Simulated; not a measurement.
# SmPd3B, PBE: a self-consistent calculation at fixed positions

Program: an electronic-structure code (development build), plane waves with its own PAW datasets. The cell is a known structure type with other elements put in, then strained and with its atoms displaced. It was generated, and needn't be a real material.

## Input

Lengths are in Å, energies in eV and positions fractional. Keys for the starting density, mixing and convergence are left out.

```yaml
crystal:
  lattice:
    - [4.187527, -0.024681, 0.030276]
    - [-0.024681, 4.22057, -0.010484]
    - [0.030276, -0.010484, 4.29959]
  atoms:
    - { symbol: Sm, position: [0.021717, 0.981441, 0.058474] }
    - { symbol: Pd, position: [0.933797, 0.517351, 0.503966] }
    - { symbol: Pd, position: [0.421998, 0.957539, 0.521971] }
    - { symbol: Pd, position: [0.516987, 0.517149, 0.033797] }
    - { symbol: B, position: [0.487163, 0.479916, 0.44592] }
kpoints:
  mp_grid: { grid: [4, 4, 4], shift: [0.5, 0.0, 0.0] }
magnetization:
  spin_polarized: false
scf:
  occupations: { method: fermi_dirac }
  lower_state_search: "off"
hamiltonian:
  pseudopotentials: { kind: paw }
  xc: pbe
basis:
  ecutwfc: 420
```

## Result

- Free energy: -29315.4417 eV per cell, -5863.0883 eV per atom (its zero depends on the PAW datasets)
- Energy extrapolated to zero smearing: -29315.0282 eV per cell
- Valence electrons: 73
- k-points at the start of the run: 32
- Spin: not polarised

Electrons near each atom are the smooth valence density's integral over a sphere (radii in Å: Sm 1.40, Pd 1.40, B 1.15). The spheres may overlap, only waves up to 11 Å⁻¹ are summed, and the values aren't ionic charges.

| Atom | Electrons |
|---|---|
| Sm 1 | 13.89 |
| Pd 2 | 17.69 |
| Pd 3 | 17.61 |
| Pd 4 | 17.76 |
| B 5 | 3.74 |

Long-wave Fourier components of the smooth valence density, as its integral over the cell times exp(-iG·r), in electrons:

| h k l | d, Å | Re | Im |
|---|---|---|---|
| 0 0 1 | 4.299 | -5.84 | -5.55 |
| 0 1 0 | 4.220 | -5.37 | 7.94 |
| 1 0 0 | 4.187 | -4.51 | -1.12 |
| 1 0 1 | 3.021 | -2.05 | -0.39 |
| 0 1 -1 | 3.019 | -1.71 | -3.11 |
| 0 1 1 | 3.005 | -1.46 | -0.86 |
| 1 -1 0 | 2.990 | -0.05 | -10.7 |
| 1 0 -1 | 2.978 | -2.94 | 2.19 |
| 1 1 0 | 2.955 | 1.77 | -13.8 |
| 1 -1 1 | 2.470 | 32.4 | -0.92 |
| 1 1 1 | 2.443 | 31.2 | 1.18 |
| 1 -1 -1 | 2.439 | 32.4 | 11.6 |
| 1 1 -1 | 2.428 | 29.9 | 13.0 |
| 0 0 2 | 2.150 | 28.2 | -9.42 |

This state isn't known to be the ground state.
